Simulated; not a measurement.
# Gd3Pd3In3, PBE: a self-consistent calculation at fixed positions

Program: an electronic-structure code (development build), plane waves with its own PAW datasets. The cell is a known structure type with other elements put in, at an estimated volume. It was generated, and needn't be a real material.

## Input

Lengths are in Å, energies in eV and positions fractional. Keys for the starting density, mixing and convergence are left out.

```yaml
crystal:
  lattice:
    - [3.74902421, 6.49349773, 0.0]
    - [-3.74902421, 6.49349773, 0.0]
    - [0.0, 0.0, 3.87467389]
  atoms:
    - { symbol: Gd, position: [0.59365, 0.40635, 0.0] }
    - { symbol: Gd, position: [0.40635, 0.0, 0.0] }
    - { symbol: Gd, position: [0.0, 0.59365, 0.0] }
    - { symbol: Pd, position: [0.0, 0.0, 0.0] }
    - { symbol: In, position: [0.2589, 0.7411, 0.5] }
    - { symbol: In, position: [0.7411, 0.0, 0.5] }
    - { symbol: In, position: [0.0, 0.2589, 0.5] }
    - { symbol: Pd, position: [0.3333, 0.3334, 0.5] }
    - { symbol: Pd, position: [0.6667, 0.6666, 0.5] }
kpoints:
  mp_grid: { grid: [3, 3, 5], shift: [0.0, 0.0, 0.0] }
magnetization:
  spin_polarized: false
scf:
  occupations: { method: fermi_dirac }
hamiltonian:
  pseudopotentials: { kind: paw }
  xc: pbe
basis:
  ecutwfc: 420
```

## Result

- Free energy: -65694.5200 eV per cell, -7299.3911 eV per atom (its zero depends on the PAW datasets)
- Energy extrapolated to zero smearing: -65693.2596 eV per cell
- Valence electrons: 147
- k-points at the start of the run: 12
- Spin: not polarised

Electrons near each atom are the smooth valence density's integral over a sphere (radii in Å: Gd 1.40, Pd 1.40, In 1.40). The spheres may overlap, only waves up to 11 Å⁻¹ are summed, and the values aren't ionic charges.

| Atom | Electrons |
|---|---|
| Gd 1 | 15.92 |
| Gd 2 | 15.92 |
| Gd 3 | 15.92 |
| Pd 4 | 17.46 |
| In 5 | 11.65 |
| In 6 | 11.64 |
| In 7 | 11.65 |
| Pd 8 | 17.40 |
| Pd 9 | 17.40 |

Long-wave Fourier components of the smooth valence density, as its integral over the cell times exp(-iG·r), in electrons:

| h k l | d, Å | Re | Im |
|---|---|---|---|
| 0 1 0 | 6.494 | -0.33 | 0.00 |
| 1 0 0 | 6.494 | -0.31 | 0.00 |
| 1 1 0 | 6.494 | -0.31 | 0.00 |
| 0 0 1 | 3.875 | -3.31 | 0.00 |
| 1 2 0 | 3.749 | 14.7 | -6.30 |
| 1 -1 0 | 3.749 | 14.7 | -6.30 |
| 2 1 0 | 3.749 | 14.7 | 6.30 |
| 0 1 1 | 3.327 | 10.4 | 0.00 |
| 0 1 -1 | 3.327 | 10.4 | 0.00 |
| 1 0 1 | 3.327 | 10.3 | 0.00 |
| 1 0 -1 | 3.327 | 10.3 | 0.00 |
| 1 1 1 | 3.327 | 10.3 | 0.00 |
| 1 1 -1 | 3.327 | 10.3 | 0.00 |
| 0 2 0 | 3.247 | 11.9 | 0.00 |

This state isn't known to be the ground state.
